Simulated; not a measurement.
# Mn4Br8, PBE: a self-consistent calculation at fixed positions

Program: an electronic-structure code (development build), plane waves with its own PAW datasets. The cell is strained, with displaced atoms. It was generated, and needn't be a real material.

## Input

Lengths are in Å, energies in eV and positions fractional. Keys for the starting density, mixing and convergence are left out.

```yaml
crystal:
  lattice:
    - [3.818772, -0.093849, -6.177466]
    - [-3.848303, 6.231287, 0.08209]
    - [3.790916, 0.043666, 6.160275]
  atoms:
    - { symbol: Mn, position: [0.004219, 0.011538, 0.00596] }
    - { symbol: Mn, position: [0.005872, 0.499055, 0.99806] }
    - { symbol: Mn, position: [0.506915, 0.003603, 0.507897] }
    - { symbol: Mn, position: [0.50683, 0.517642, 0.506349] }
    - { symbol: Br, position: [0.052207, 0.339029, 0.293791] }
    - { symbol: Br, position: [0.047729, 0.83603, 0.307422] }
    - { symbol: Br, position: [0.548309, 0.332404, 0.799018] }
    - { symbol: Br, position: [0.548152, 0.836114, 0.782134] }
    - { symbol: Br, position: [0.482224, 0.173361, 0.217158] }
    - { symbol: Br, position: [0.454127, 0.670833, 0.2188] }
    - { symbol: Br, position: [0.963811, 0.163257, 0.714234] }
    - { symbol: Br, position: [0.961206, 0.679728, 0.719589] }
kpoints:
  mp_grid: { grid: [3, 3, 3], shift: [0.5, 0.5, 0.0] }
magnetization:
  spin_polarized: false
scf:
  occupations: { method: fermi_dirac }
  lower_state_search: "off"
hamiltonian:
  pseudopotentials: { kind: paw }
  xc: pbe
basis:
  ecutwfc: 420
```

## Result

- Free energy: -37861.1119 eV per cell, -3155.0927 eV per atom (its zero depends on the PAW datasets)
- Energy extrapolated to zero smearing: -37860.7005 eV per cell
- Valence electrons: 116
- k-points at the start of the run: 14
- Spin: not polarised

Electrons near each atom are the smooth valence density's integral over a sphere (radii in Å: Mn 1.40, Br 1.40). The spheres may overlap, only waves up to 11 Å⁻¹ are summed, and the values aren't ionic charges.

| Atom | Electrons |
|---|---|
| Mn 1 | 14.16 |
| Mn 2 | 14.16 |
| Mn 3 | 14.20 |
| Mn 4 | 14.20 |
| Br 5 | 6.08 |
| Br 6 | 6.04 |
| Br 7 | 6.05 |
| Br 8 | 6.10 |
| Br 9 | 6.04 |
| Br 10 | 6.09 |
| Br 11 | 6.07 |
| Br 12 | 6.07 |

Long-wave Fourier components of the smooth valence density, as its integral over the cell times exp(-iG·r), in electrons:

| h k l | d, Å | Re | Im |
|---|---|---|---|
| 0 1 0 | 6.205 | 0.51 | 0.33 |
| 1 0 -1 | 6.168 | 54.8 | -0.46 |
| 1 -1 0 | 5.806 | -0.33 | 2.37 |
| 0 0 1 | 5.734 | -0.72 | 1.00 |
| 0 1 -1 | 5.731 | -0.22 | -3.42 |
| 1 0 0 | 5.695 | -0.08 | 0.58 |
| 1 -1 -1 | 4.425 | -0.69 | -0.58 |
| 1 1 -1 | 4.325 | -0.26 | 1.55 |
| 1 -1 1 | 3.804 | 0.05 | 0.04 |
| 1 -2 0 | 3.526 | 0.11 | -1.60 |
| 2 -1 -1 | 3.504 | 0.07 | 3.99 |
| 0 1 1 | 3.485 | -0.89 | -2.33 |
| 0 2 -1 | 3.483 | 0.24 | 0.64 |
| 1 0 -2 | 3.480 | 0.13 | -2.18 |

This state isn't known to be the ground state.
